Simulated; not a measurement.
# Si4Re6La2, a composed functional: a self-consistent calculation at fixed positions

Program: an electronic-structure code (development build), plane waves with its own PAW datasets. The cell is a known structure type with other elements put in, then strained and with its atoms displaced. It was generated, and needn't be a real material.

## Input

Lengths are in Å, energies in eV and positions fractional. Keys for the starting density, mixing and convergence are left out.

```yaml
crystal:
  lattice:
    - [2.965409, 4.771681, -0.077236]
    - [-2.913731, 4.741844, -0.000237]
    - [-0.096588, -0.056109, 7.006048]
  atoms:
    - { symbol: Si, position: [0.364795, 0.281746, 0.001572] }
    - { symbol: Si, position: [0.67714, 0.708228, 0.46117] }
    - { symbol: Si, position: [0.621126, 0.653175, 0.005612] }
    - { symbol: Si, position: [0.338607, 0.339085, 0.49571] }
    - { symbol: Re, position: [0.504955, 0.505093, 0.26886] }
    - { symbol: Re, position: [0.47431, 0.003357, 0.770028] }
    - { symbol: Re, position: [0.032377, 0.455462, 0.250785] }
    - { symbol: Re, position: [0.535294, 0.411497, 0.774474] }
    - { symbol: Re, position: [0.493526, 0.037206, 0.249961] }
    - { symbol: Re, position: [0.016497, 0.483908, 0.757471] }
    - { symbol: La, position: [0.940024, 0.036971, 0.986643] }
    - { symbol: La, position: [0.982394, 0.001464, 0.477883] }
kpoints:
  mp_grid: { grid: [4, 4, 3], shift: [0.0, 0.0, 0.5] }
magnetization:
  spin_polarized: false
scf:
  occupations: { method: gaussian, width: 0.1652 }
  lower_state_search: "off"
hamiltonian:
  pseudopotentials: { kind: paw }
  xc:
    exchange: { pbe: { weight: 1.0, kappa: 1.134, mu: 0.2753 } }
    correlation: pbe
basis:
  ecutwfc: 420
```

## Result

- Free energy: -80968.3570 eV per cell, -6747.3631 eV per atom (its zero depends on the PAW datasets)
- Energy extrapolated to zero smearing: -80968.2876 eV per cell
- Valence electrons: 128
- k-points at the start of the run: 26
- Spin: not polarised

Electrons near each atom are the smooth valence density's integral over a sphere (radii in Å: Si 1.40, Re 1.40, La 1.40). The spheres may overlap, only waves up to 11 Å⁻¹ are summed, and the values aren't ionic charges.

| Atom | Electrons |
|---|---|
| Si 1 | 5.46 |
| Si 2 | 4.43 |
| Si 3 | 4.39 |
| Si 4 | 4.75 |
| Re 5 | 14.32 |
| Re 6 | 14.19 |
| Re 7 | 14.05 |
| Re 8 | 14.40 |
| Re 9 | 14.48 |
| Re 10 | 13.77 |
| La 11 | 8.50 |
| La 12 | 8.38 |

Long-wave Fourier components of the smooth valence density, as its integral over the cell times exp(-iG·r), in electrons:

| h k l | d, Å | Re | Im |
|---|---|---|---|
| 0 0 1 | 7.003 | 2.88 | -1.72 |
| 1 0 0 | 5.023 | -15.6 | 0.46 |
| 0 1 0 | 4.977 | -11.2 | -15.4 |
| 1 1 0 | 4.756 | -14.2 | 4.79 |
| 1 0 -1 | 4.144 | -1.07 | 0.84 |
| 0 1 1 | 4.085 | 3.14 | -1.56 |
| 0 1 -1 | 4.030 | -1.70 | -4.22 |
| 1 0 1 | 4.022 | -3.90 | 2.12 |
| 1 1 -1 | 3.964 | 1.16 | 0.38 |
| 1 1 1 | 3.906 | -2.39 | -0.69 |
| 0 0 2 | 3.502 | -40.2 | 11.8 |
| 1 -1 0 | 2.939 | -6.06 | -1.37 |
| 1 0 -2 | 2.916 | 20.9 | 7.88 |
| 0 1 2 | 2.884 | 21.0 | 6.48 |

This state isn't known to be the ground state.
